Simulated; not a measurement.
# LiSbO6, r2SCAN: a self-consistent calculation at fixed positions

Program: an electronic-structure code (development build), plane waves with its own PAW datasets. The cell is a known structure type with other elements put in, then strained and with its atoms displaced. It was generated, and needn't be a real material.

## Input

Lengths are in Å, energies in eV and positions fractional. Keys for the starting density, mixing and convergence are left out.

```yaml
crystal:
  lattice:
    - [4.803162, -0.085162, 0.045964]
    - [-2.475334, 4.332281, -0.035566]
    - [0.09054, -2.872876, 4.25453]
  atoms:
    - { symbol: Li, position: [0.45774, 0.971845, 0.440545] }
    - { symbol: Sb, position: [0.044755, 0.03884, 0.020221] }
    - { symbol: O, position: [0.44647, 0.256057, 0.260061] }
    - { symbol: O, position: [0.991167, 0.424872, 0.221316] }
    - { symbol: O, position: [0.830768, 0.863964, 0.282207] }
    - { symbol: O, position: [0.580651, 0.743991, 0.725938] }
    - { symbol: O, position: [0.988874, 0.549032, 0.774715] }
    - { symbol: O, position: [0.220426, 0.145332, 0.725624] }
kpoints:
  mp_grid: { grid: [5, 5, 4], shift: [0.0, 0.5, 0.5] }
magnetization:
  spin_polarized: false
scf:
  occupations: { method: fermi_dirac }
  lower_state_search: "off"
hamiltonian:
  pseudopotentials: { kind: paw }
  xc: r2scan
basis:
  ecutwfc: 500
```

## Result

- Free energy: -10097.4654 eV per cell, -1262.1832 eV per atom (its zero depends on the PAW datasets)
- Energy extrapolated to zero smearing: -10097.2853 eV per cell
- Valence electrons: 54
- k-points at the start of the run: 50
- Spin: not polarised

Electrons near each atom are the smooth valence density's integral over a sphere (radii in Å: Li 1.40, Sb 1.40, O 0.95). The spheres may overlap, only waves up to 11 Å⁻¹ are summed, and the values aren't ionic charges.

| Atom | Electrons |
|---|---|
| Li 1 | 3.11 |
| Sb 2 | 14.83 |
| O 3 | 5.62 |
| O 4 | 5.56 |
| O 5 | 5.44 |
| O 6 | 5.35 |
| O 7 | 5.40 |
| O 8 | 5.52 |

Long-wave Fourier components of the smooth valence density, as its integral over the cell times exp(-iG·r), in electrons:

| h k l | d, Å | Re | Im |
|---|---|---|---|
| 0 0 1 | 4.245 | 7.52 | -2.20 |
| 0 1 -1 | 4.070 | 11.9 | -1.11 |
| 1 -1 0 | 4.010 | 12.9 | -2.10 |
| 1 0 0 | 3.943 | 12.3 | -2.63 |
| 1 -1 1 | 3.569 | 6.23 | -0.55 |
| 0 1 0 | 3.548 | 8.32 | -3.03 |
| 1 0 -1 | 3.442 | 8.57 | -0.95 |
| 0 1 -2 | 2.563 | 13.0 | -0.20 |
| 1 0 1 | 2.538 | 13.9 | -3.02 |
| 1 -1 -1 | 2.525 | 7.85 | -0.11 |
| 1 -2 1 | 2.494 | 2.61 | 1.88 |
| 1 1 -1 | 2.419 | -1.88 | -0.85 |
| 2 -1 0 | 2.400 | -3.80 | -0.97 |
| 1 -1 2 | 2.204 | 3.62 | -1.75 |

This state isn't known to be the ground state.
